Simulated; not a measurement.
# S8Cu4La4, PBE: a self-consistent calculation at fixed positions

Program: an electronic-structure code (development build), plane waves with its own PAW datasets. The cell matches entry 2107253 of the Crystallography Open Database, at 0.995 times its volume per atom.

## Input

Lengths are in Å, energies in eV and positions fractional. Keys for the starting density, mixing and convergence are left out.

```yaml
crystal:
  lattice:
    - [4.19328, 0.0, 5.141676]
    - [0.0, 7.312792, 0.0]
    - [-4.640972, 0.0, 5.141676]
  atoms:
    - { symbol: S, position: [0.5877, 0.228, 0.9981] }
    - { symbol: S, position: [0.4123, 0.728, 0.5019] }
    - { symbol: S, position: [0.4123, 0.772, 0.0019] }
    - { symbol: S, position: [0.5877, 0.272, 0.4981] }
    - { symbol: S, position: [0.0858, 0.3822, 0.2204] }
    - { symbol: S, position: [0.9142, 0.8822, 0.2796] }
    - { symbol: S, position: [0.9142, 0.6178, 0.7796] }
    - { symbol: S, position: [0.0858, 0.1178, 0.7204] }
    - { symbol: Cu, position: [0.91, 0.1523, 0.0695] }
    - { symbol: Cu, position: [0.09, 0.6523, 0.4305] }
    - { symbol: Cu, position: [0.09, 0.8477, 0.9305] }
    - { symbol: Cu, position: [0.91, 0.3477, 0.5695] }
    - { symbol: La, position: [0.307, 0.0546, 0.3024] }
    - { symbol: La, position: [0.693, 0.5546, 0.1976] }
    - { symbol: La, position: [0.693, 0.9454, 0.6976] }
    - { symbol: La, position: [0.307, 0.4454, 0.8024] }
kpoints:
  mp_grid: { grid: [3, 3, 3], shift: [0.5, 0.0, 0.0] }
magnetization:
  spin_polarized: false
scf:
  occupations: { method: fermi_dirac }
  lower_state_search: "off"
hamiltonian:
  pseudopotentials: { kind: paw }
  xc: pbe
basis:
  ecutwfc: 420
```

## Result

- Free energy: -58741.0801 eV per cell, -3671.3175 eV per atom (its zero depends on the PAW datasets)
- Energy extrapolated to zero smearing: -58741.0799 eV per cell
- Valence electrons: 168
- k-points at the start of the run: 10
- Spin: not polarised

Electrons near each atom are the smooth valence density's integral over a sphere (radii in Å: S 1.32, Cu 1.40, La 1.40). The spheres may overlap, only waves up to 11 Å⁻¹ are summed, and the values aren't ionic charges.

| Atom | Electrons |
|---|---|
| S 1 | 5.44 |
| S 2 | 5.44 |
| S 3 | 5.44 |
| S 4 | 5.44 |
| S 5 | 5.42 |
| S 6 | 5.42 |
| S 7 | 5.42 |
| S 8 | 5.42 |
| Cu 9 | 18.58 |
| Cu 10 | 18.58 |
| Cu 11 | 18.58 |
| Cu 12 | 18.58 |
| La 13 | 8.18 |
| La 14 | 8.18 |
| La 15 | 8.18 |
| La 16 | 8.18 |

Long-wave Fourier components of the smooth valence density, as its integral over the cell times exp(-iG·r), in electrons:

| h k l | d, Å | Re | Im |
|---|---|---|---|
| 1 0 0 | 6.558 | 48.2 | 0.00 |
| 0 1 1 | 4.998 | 26.8 | 0.00 |
| 0 1 -1 | 4.998 | 26.8 | 0.00 |
| 1 1 0 | 4.882 | 24.0 | 0.00 |
| 1 -1 0 | 4.882 | -24.0 | 0.00 |
| 1 1 1 | 4.206 | 21.4 | 0.00 |
| 1 -1 1 | 4.206 | 21.4 | 0.00 |
| 1 1 -1 | 3.778 | 31.7 | 0.00 |
| 1 -1 -1 | 3.778 | 31.7 | 0.00 |
| 0 2 0 | 3.656 | -17.1 | 0.00 |
| 0 0 2 | 3.423 | 24.9 | 0.00 |
| 2 0 0 | 3.279 | 23.2 | 0.00 |
| 1 0 2 | 3.243 | 50.2 | 0.00 |
| 0 2 1 | 3.225 | -23.0 | 0.00 |

This state isn't known to be the ground state.
